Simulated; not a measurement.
# O10Sr2CsTa3, PBE: a self-consistent calculation at fixed positions

Program: an electronic-structure code (development build), plane waves with its own PAW datasets. The cell is strained, with displaced atoms. It was generated, and needn't be a real material.

## Input

Lengths are in Å, energies in eV and positions fractional. Keys for the starting density, mixing and convergence are left out.

```yaml
crystal:
  lattice:
    - [3.80431062, -0.02184412, -0.01104351]
    - [-0.02184412, 3.83656221, -0.00729863]
    - [-0.04400382, -0.02908204, 15.06385452]
  atoms:
    - { symbol: O, position: [0.00499202, 0.50117148, 0.25630914] }
    - { symbol: O, position: [0.4988587, 0.00539717, 0.25491875] }
    - { symbol: O, position: [0.00372219, 0.49705146, 0.74362967] }
    - { symbol: O, position: [0.49092863, 0.00626931, 0.74199151] }
    - { symbol: Sr, position: [0.49935362, 0.49558898, 0.14430585] }
    - { symbol: Sr, position: [0.49467459, 0.49290435, 0.85513018] }
    - { symbol: O, position: [0.00764981, 0.98806442, 0.39016546] }
    - { symbol: O, position: [0.000127, 0.9948754, 0.60212724] }
    - { symbol: Cs, position: [0.48334781, 0.4859457, 0.4958245] }
    - { symbol: Ta, position: [0.99818688, 0.01207092, 0.28068145] }
    - { symbol: Ta, position: [0.00689893, 0.99235364, 0.7170369] }
    - { symbol: O, position: [0.99247125, 0.00588708, 0.12929617] }
    - { symbol: O, position: [0.0036851, 0.99994599, 0.87353551] }
    - { symbol: O, position: [0.99303694, 0.49993169, 0.0024464] }
    - { symbol: O, position: [0.50469863, 0.99672716, 0.9986002] }
    - { symbol: Ta, position: [0.99973458, 0.98444971, 0.99836331] }
kpoints:
  mp_grid: { grid: [5, 5, 2], shift: [0.0, 0.0, 0.5] }
magnetization:
  spin_polarized: false
scf:
  occupations: { method: fermi_dirac, width: 0.0146 }
  lower_state_search: "off"
hamiltonian:
  pseudopotentials: { kind: paw }
  xc: pbe
basis:
  ecutwfc: 420
```

## Result

- Free energy: -48250.2173 eV per cell, -3015.6386 eV per atom (its zero depends on the PAW datasets)
- Energy extrapolated to zero smearing: -48250.2173 eV per cell
- Valence electrons: 128
- k-points at the start of the run: 25
- Spin: not polarised

Electrons near each atom are the smooth valence density's integral over a sphere (radii in Å: O 0.95, Sr 1.40, Cs 1.40, Ta 1.40). The spheres may overlap, only waves up to 11 Å⁻¹ are summed, and the values aren't ionic charges.

| Atom | Electrons |
|---|---|
| O 1 | 5.87 |
| O 2 | 5.88 |
| O 3 | 5.86 |
| O 4 | 5.88 |
| Sr 5 | 8.14 |
| Sr 6 | 8.13 |
| O 7 | 5.93 |
| O 8 | 5.80 |
| Cs 9 | 6.71 |
| Ta 10 | 12.88 |
| Ta 11 | 12.55 |
| O 12 | 5.77 |
| O 13 | 5.81 |
| O 14 | 5.90 |
| O 15 | 5.91 |
| Ta 16 | 12.66 |

Long-wave Fourier components of the smooth valence density, as the integral over the cell of the density times exp(-iG·r), in electrons:

| h k l | d, Å | Re | Im |
|---|---|---|---|
| 0 0 1 | 15.064 | 20.6 | -0.49 |
| 0 0 2 | 7.532 | -15.6 | 0.11 |
| 0 0 3 | 5.021 | 11.5 | 0.51 |
| 0 1 0 | 3.836 | 28.5 | -0.22 |
| 1 0 0 | 3.804 | 28.5 | -1.30 |
| 0 0 4 | 3.766 | 24.1 | 0.77 |
| 0 1 -1 | 3.721 | 1.68 | 0.48 |
| 0 1 1 | 3.714 | 0.19 | 0.53 |
| 1 0 -1 | 3.693 | 0.06 | 1.28 |
| 1 0 1 | 3.683 | 1.81 | 0.82 |
| 0 1 -2 | 3.424 | -5.38 | 1.40 |
| 0 1 2 | 3.413 | -5.32 | 1.27 |
| 1 0 -2 | 3.404 | -5.90 | 0.93 |
| 1 0 2 | 3.388 | -4.71 | 0.64 |

This state isn't known to be the ground state.
